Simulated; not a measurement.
# OsZnBa2O6, PBE +U: a self-consistent calculation at fixed positions

Program: an electronic-structure code (development build), plane waves with its own PAW datasets. The cell is a known structure type with other elements put in, at an estimated volume. It was generated, and needn't be a real material.

## Input

Lengths are in Å, energies in eV and positions fractional. Keys for the starting density, mixing and convergence are left out.

```yaml
crystal:
  lattice:
    - [0.0, 4.03922388, 4.03922388]
    - [4.03922388, 0.0, 4.03922388]
    - [4.03922388, 4.03922388, 0.0]
  atoms:
    - { symbol: Os, position: [0.0, 0.0, 0.0], spin: 2.0 }
    - { symbol: Zn, position: [0.5, 0.5, 0.5] }
    - { symbol: Ba, position: [0.25, 0.25, 0.25] }
    - { symbol: Ba, position: [0.75, 0.75, 0.75] }
    - { symbol: O, position: [0.762426652, 0.237573348, 0.237573348] }
    - { symbol: O, position: [0.237573348, 0.762426652, 0.762426652] }
    - { symbol: O, position: [0.237573348, 0.762426652, 0.237573348] }
    - { symbol: O, position: [0.762426652, 0.237573348, 0.762426652] }
    - { symbol: O, position: [0.237573348, 0.237573348, 0.762426652] }
    - { symbol: O, position: [0.762426652, 0.762426652, 0.237573348] }
kpoints:
  mp_grid: { grid: [4, 4, 4], shift: [0.0, 0.0, 0.0] }
magnetization:
  spin_polarized: true
scf:
  occupations: { method: fermi_dirac }
hamiltonian:
  pseudopotentials: { kind: paw }
  xc: pbe
  hubbard:
    projectors: all-electron-ortho-atomic
    sites: [{ species: Os, l: d, u_eff: 3.75 }]
basis:
  ecutwfc: 420
```

## Result

- Free energy: -30007.5810 eV per cell, -3000.7581 eV per atom (its zero depends on the PAW datasets)
- Energy extrapolated to zero smearing: -30007.5178 eV per cell
- Valence electrons: 84
- k-points at the start of the run: 8
- Spin: collinear
- Total spin moment of the cell: about 2.0 μB

Electrons near each atom are the smooth valence density's integral over a sphere (radii in Å: Os 1.40, Zn 1.40, Ba 1.40, O 0.95). The spheres may overlap, only waves up to 11 Å⁻¹ are summed, and the values aren't ionic charges. The spin moments are the program's own, from other spheres that don't overlap.

| Atom | Electrons | Spin moment, μB |
|---|---|---|
| Os 1 | 15.87 | 0.95 |
| Zn 2 | 11.43 | 0.00 |
| Ba 3 | 7.43 | 0.01 |
| Ba 4 | 7.43 | 0.01 |
| O 5 | 5.72 | 0.06 |
| O 6 | 5.72 | 0.06 |
| O 7 | 5.72 | 0.06 |
| O 8 | 5.72 | 0.06 |
| O 9 | 5.72 | 0.06 |
| O 10 | 5.72 | 0.06 |

Eigenvalues of the Hubbard occupation matrices (spin up; spin down):

- Os 1 5d: 0.48 0.48 0.88 0.88 0.88; 0.42 0.42 0.42 0.45 0.45

Long-wave Fourier components of the smooth valence density, as its integral over the cell times exp(-iG·r), in electrons:

| h k l | d, Å | Re | Im |
|---|---|---|---|
| 0 0 1 | 4.664 | 4.60 | 0.00 |
| 0 1 0 | 4.664 | 4.60 | 0.00 |
| 1 0 0 | 4.664 | 4.60 | 0.00 |
| 1 1 1 | 4.664 | 4.60 | 0.00 |
| 0 1 1 | 4.039 | 20.5 | 0.00 |
| 1 0 1 | 4.039 | 20.5 | 0.00 |
| 1 1 0 | 4.039 | 20.5 | 0.00 |
| 0 1 -1 | 2.856 | 14.3 | 0.00 |
| 1 0 -1 | 2.856 | 14.3 | 0.00 |
| 1 1 2 | 2.856 | 14.3 | 0.00 |
| 1 2 1 | 2.856 | 14.3 | 0.00 |
| 1 -1 0 | 2.856 | 14.3 | 0.00 |
| 2 1 1 | 2.856 | 14.3 | 0.00 |
| 0 1 2 | 2.436 | -1.09 | 0.00 |

This state isn't known to be the ground state.
